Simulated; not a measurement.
# Se8Al4Li4, r2SCAN: a self-consistent calculation at fixed positions

Program: an electronic-structure code (development build), plane waves with its own PAW datasets. The cell is strained, with displaced atoms. It was generated, and needn't be a real material.

## Input

Lengths are in Å, energies in eV and positions fractional. Keys for the starting density, mixing and convergence are left out.

```yaml
crystal:
  lattice:
    - [6.930117, -0.075657, 0.003795]
    - [-0.091658, 8.462974, 0.138668]
    - [0.003628, 0.109441, 6.654223]
  atoms:
    - { symbol: Se, position: [0.0731, 0.152451, 0.628363] }
    - { symbol: Se, position: [0.935828, 0.88274, 0.158644] }
    - { symbol: Se, position: [0.434175, 0.620284, 0.127236] }
    - { symbol: Se, position: [0.561988, 0.373429, 0.649498] }
    - { symbol: Se, position: [0.440851, 0.12899, 0.133704] }
    - { symbol: Se, position: [0.58662, 0.878451, 0.614515] }
    - { symbol: Se, position: [0.087741, 0.627867, 0.634458] }
    - { symbol: Se, position: [0.94379, 0.385375, 0.103192] }
    - { symbol: Al, position: [0.063839, 0.126237, 0.979779] }
    - { symbol: Al, position: [0.939892, 0.874035, 0.497888] }
    - { symbol: Al, position: [0.431943, 0.614673, 0.535874] }
    - { symbol: Al, position: [0.597971, 0.377718, 0.00054] }
    - { symbol: Li, position: [0.07865, 0.624777, 0.034467] }
    - { symbol: Li, position: [0.918915, 0.375267, 0.50736] }
    - { symbol: Li, position: [0.423546, 0.129828, 0.491869] }
    - { symbol: Li, position: [0.594557, 0.890946, 0.002283] }
kpoints:
  mp_grid: { grid: [3, 2, 3], shift: [0.5, 0.5, 0.5] }
magnetization:
  spin_polarized: false
scf:
  occupations: { method: fermi_dirac }
  lower_state_search: "off"
hamiltonian:
  pseudopotentials: { kind: paw }
  xc: r2scan
basis:
  ecutwfc: 500
```

## Result

- Free energy: -46825.3845 eV per cell, -2926.5865 eV per atom (its zero depends on the PAW datasets)
- Energy extrapolated to zero smearing: -46825.3845 eV per cell
- Valence electrons: 152
- k-points at the start of the run: 9
- Spin: not polarised

Electrons near each atom are the smooth valence density's integral over a sphere (radii in Å: Se 1.40, Al 1.40, Li 1.40). The spheres may overlap, only waves up to 11 Å⁻¹ are summed, and the values aren't ionic charges.

| Atom | Electrons |
|---|---|
| Se 1 | 15.15 |
| Se 2 | 15.23 |
| Se 3 | 15.05 |
| Se 4 | 15.24 |
| Se 5 | 15.10 |
| Se 6 | 15.10 |
| Se 7 | 15.11 |
| Se 8 | 15.15 |
| Al 9 | 1.93 |
| Al 10 | 2.04 |
| Al 11 | 1.96 |
| Al 12 | 2.06 |
| Li 13 | 2.93 |
| Li 14 | 2.81 |
| Li 15 | 2.85 |
| Li 16 | 2.74 |

Long-wave Fourier components of the smooth valence density, as the integral over the cell of the density times exp(-iG·r), in electrons:

| h k l | d, Å | Re | Im |
|---|---|---|---|
| 0 1 0 | 8.458 | -2.29 | -2.57 |
| 1 0 0 | 6.929 | -0.11 | -0.88 |
| 0 0 1 | 6.652 | 0.16 | 0.43 |
| 1 -1 0 | 5.418 | -1.31 | 4.00 |
| 0 1 1 | 5.314 | 0.18 | -5.27 |
| 1 1 0 | 5.304 | -3.71 | 4.32 |
| 0 1 -1 | 5.147 | -8.46 | 4.64 |
| 1 0 1 | 4.802 | 0.45 | 0.04 |
| 1 0 -1 | 4.795 | -0.49 | 1.01 |
| 1 -1 -1 | 4.242 | -0.68 | 0.75 |
| 0 2 0 | 4.229 | -1.05 | 0.62 |
| 1 1 1 | 4.192 | 3.92 | -0.57 |
| 1 -1 1 | 4.161 | -5.07 | -2.82 |
| 1 1 -1 | 4.103 | -0.86 | -1.08 |

This state isn't known to be the ground state.
